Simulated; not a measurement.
# Sm3As4Te4, r2SCAN: a self-consistent calculation at fixed positions

Program: an electronic-structure code (development build), plane waves with its own PAW datasets. The cell is a crystal's, with a point defect. It was generated, and needn't be a real material.

## Input

Lengths are in Å, energies in eV and positions fractional. Keys for the starting density, mixing and convergence are left out.

```yaml
crystal:
  lattice:
    - [7.866161, 0.114853, -0.007318]
    - [0.061544, 4.111429, -0.001361]
    - [-0.009598, -0.00333, 10.257275]
  atoms:
    - { symbol: Sm, position: [0.247992, 0.217045, 0.350664] }
    - { symbol: Sm, position: [0.743576, 0.216588, 0.170653] }
    - { symbol: Sm, position: [0.780476, 0.733874, 0.696792] }
    - { symbol: As, position: [0.094172, 0.309491, 0.052847] }
    - { symbol: As, position: [0.383225, 0.658521, 0.523168] }
    - { symbol: As, position: [0.589509, 0.203995, 0.469062] }
    - { symbol: As, position: [0.888649, 0.72097, 0.94413] }
    - { symbol: Te, position: [0.085543, 0.218753, 0.673951] }
    - { symbol: Te, position: [0.426651, 0.768675, 0.145805] }
    - { symbol: Te, position: [0.562049, 0.262688, 0.849214] }
    - { symbol: Te, position: [0.959257, 0.829628, 0.335725] }
kpoints:
  mp_grid: { grid: [3, 5, 2], shift: [0.5, 0.5, 0.5] }
magnetization:
  spin_polarized: false
scf:
  occupations: { method: fermi_dirac, width: 0.0334 }
  lower_state_search: standard
hamiltonian:
  pseudopotentials: { kind: paw }
  xc: r2scan
basis:
  ecutwfc: 500
```

## Result

- Free energy: -72204.2416 eV per cell, -6564.0220 eV per atom (its zero depends on the PAW datasets)
- Energy extrapolated to zero smearing: -72204.2101 eV per cell
- Valence electrons: 172
- k-points at the start of the run: 15
- Spin: not polarised

Electrons near each atom are the smooth valence density's integral over a sphere (radii in Å: Sm 1.40, As 1.40, Te 1.40). The spheres may overlap, only waves up to 11 Å⁻¹ are summed, and the values aren't ionic charges.

| Atom | Electrons |
|---|---|
| Sm 1 | 13.76 |
| Sm 2 | 13.66 |
| Sm 3 | 13.69 |
| As 4 | 13.74 |
| As 5 | 13.92 |
| As 6 | 13.94 |
| As 7 | 13.92 |
| Te 8 | 14.04 |
| Te 9 | 14.11 |
| Te 10 | 14.04 |
| Te 11 | 14.24 |

Long-wave Fourier components of the smooth valence density, as its integral over the cell times exp(-iG·r), in electrons:

| h k l | d, Å | Re | Im |
|---|---|---|---|
| 0 0 1 | 10.257 | -4.47 | -10.7 |
| 1 0 0 | 7.864 | 2.49 | 8.47 |
| 1 0 -1 | 6.246 | 26.6 | 11.8 |
| 1 0 1 | 6.235 | -1.45 | 15.6 |
| 0 0 2 | 5.129 | 2.41 | -3.96 |
| 1 0 -2 | 4.299 | -5.90 | -9.89 |
| 1 0 2 | 4.292 | -13.7 | -11.3 |
| 0 1 0 | 4.110 | 2.37 | -12.6 |
| 2 0 0 | 3.932 | 11.8 | 1.40 |
| 0 1 -1 | 3.816 | -4.49 | 10.0 |
| 0 1 1 | 3.814 | -8.19 | -10.2 |
| 1 1 0 | 3.688 | -6.50 | 9.72 |
| 2 0 -1 | 3.674 | -5.74 | -3.55 |
| 2 0 1 | 3.669 | 16.5 | 4.62 |

This state isn't known to be the ground state.
